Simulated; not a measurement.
# BiPd, PBE: a self-consistent calculation at fixed positions

Program: an electronic-structure code (development build), plane waves with its own PAW datasets. The cell is a known structure type with other elements put in, at an estimated volume. It was generated, and needn't be a real material.

## Input

Lengths are in Å, energies in eV and positions fractional. Keys for the starting density, mixing and convergence are left out.

```yaml
crystal:
  lattice:
    - [3.593752, 0.0, 0.0]
    - [0.0, 3.593752, 0.0]
    - [0.0, 0.0, 3.593752]
  atoms:
    - { symbol: Bi, position: [0.0, 0.0, 0.0] }
    - { symbol: Pd, position: [0.5, 0.5, 0.5] }
kpoints:
  mp_grid: { grid: [5, 5, 5], shift: [0.5, 0.5, 0.5] }
magnetization:
  spin_polarized: false
scf:
  occupations: { method: fermi_dirac, width: 0.012 }
  lower_state_search: "off"
hamiltonian:
  pseudopotentials: { kind: paw }
  xc: pbe
basis:
  ecutwfc: 420
```

## Result

- Free energy: -19369.8666 eV per cell, -9684.9333 eV per atom (its zero depends on the PAW datasets)
- Energy extrapolated to zero smearing: -19369.8660 eV per cell
- Valence electrons: 33
- k-points at the start of the run: 10
- Spin: not polarised

Electrons near each atom are the smooth valence density's integral over a sphere (radii in Å: Bi 1.40, Pd 1.40). The spheres may overlap, only waves up to 11 Å⁻¹ are summed, and the values aren't ionic charges.

| Atom | Electrons |
|---|---|
| Bi 1 | 12.72 |
| Pd 2 | 17.12 |

Long-wave Fourier components of the smooth valence density, as the integral over the cell of the density times exp(-iG·r), in electrons:

| h k l | d, Å | Re | Im |
|---|---|---|---|
| 0 0 1 | 3.594 | -3.89 | 0.00 |
| 0 1 0 | 3.594 | -3.89 | 0.00 |
| 1 0 0 | 3.594 | -3.89 | 0.00 |
| 0 1 1 | 2.541 | 16.4 | 0.00 |
| 0 1 -1 | 2.541 | 16.4 | 0.00 |
| 1 0 1 | 2.541 | 16.4 | 0.00 |
| 1 0 -1 | 2.541 | 16.4 | 0.00 |
| 1 1 0 | 2.541 | 16.4 | 0.00 |
| 1 -1 0 | 2.541 | 16.4 | 0.00 |
| 1 1 1 | 2.075 | -3.12 | 0.00 |
| 1 1 -1 | 2.075 | -3.12 | 0.00 |
| 1 -1 1 | 2.075 | -3.12 | 0.00 |
| 1 -1 -1 | 2.075 | -3.12 | 0.00 |
| 0 0 2 | 1.797 | 9.78 | 0.00 |

This state isn't known to be the ground state.
